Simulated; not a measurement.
# TbSi, revPBE: a self-consistent calculation at fixed positions

Program: an electronic-structure code (development build), plane waves with its own PAW datasets. The cell is a known structure type with other elements put in, at an estimated volume. It was generated, and needn't be a real material.

## Input

Lengths are in Å, energies in eV and positions fractional. Keys for the starting density, mixing and convergence are left out.

```yaml
crystal:
  lattice:
    - [0.0, 2.834805, 2.834805]
    - [2.834805, 0.0, 2.834805]
    - [2.834805, 2.834805, 0.0]
  atoms:
    - { symbol: Tb, position: [0.5, 0.5, 0.5] }
    - { symbol: Si, position: [0.0, 0.0, 0.0] }
kpoints:
  mp_grid: { grid: [6, 6, 6], shift: [0.0, 0.0, 0.0] }
magnetization:
  spin_polarized: false
scf:
  occupations: { method: fermi_dirac }
  lower_state_search: "off"
hamiltonian:
  pseudopotentials: { kind: paw }
  xc: revpbe
basis:
  ecutwfc: 420
```

## Result

- Free energy: -10585.1150 eV per cell, -5292.5575 eV per atom (its zero depends on the PAW datasets)
- Energy extrapolated to zero smearing: -10584.7311 eV per cell
- Valence electrons: 23
- k-points at the start of the run: 16
- Spin: not polarised

Electrons near each atom are the smooth valence density's integral over a sphere (radii in Å: Tb 1.40, Si 1.40). The spheres may overlap, only waves up to 11 Å⁻¹ are summed, and the values aren't ionic charges.

| Atom | Electrons |
|---|---|
| Tb 1 | 16.93 |
| Si 2 | 3.32 |

Long-wave Fourier components of the smooth valence density, as its integral over the cell times exp(-iG·r), in electrons:

| h k l | d, Å | Re | Im |
|---|---|---|---|
| 0 0 1 | 3.273 | -11.0 | 0.00 |
| 0 1 0 | 3.273 | -11.0 | 0.00 |
| 1 0 0 | 3.273 | -11.0 | 0.00 |
| 1 1 1 | 3.273 | -11.0 | 0.00 |
| 0 1 1 | 2.835 | 11.9 | 0.00 |
| 1 0 1 | 2.835 | 11.9 | 0.00 |
| 1 1 0 | 2.835 | 11.9 | 0.00 |
| 0 1 -1 | 2.005 | 7.74 | 0.00 |
| 1 0 -1 | 2.005 | 7.74 | 0.00 |
| 1 1 2 | 2.005 | 7.74 | 0.00 |
| 1 -1 0 | 2.005 | 7.74 | 0.00 |
| 1 2 1 | 2.005 | 7.74 | 0.00 |
| 2 1 1 | 2.005 | 7.74 | 0.00 |
| 0 1 2 | 1.710 | -6.21 | 0.00 |

This state isn't known to be the ground state.
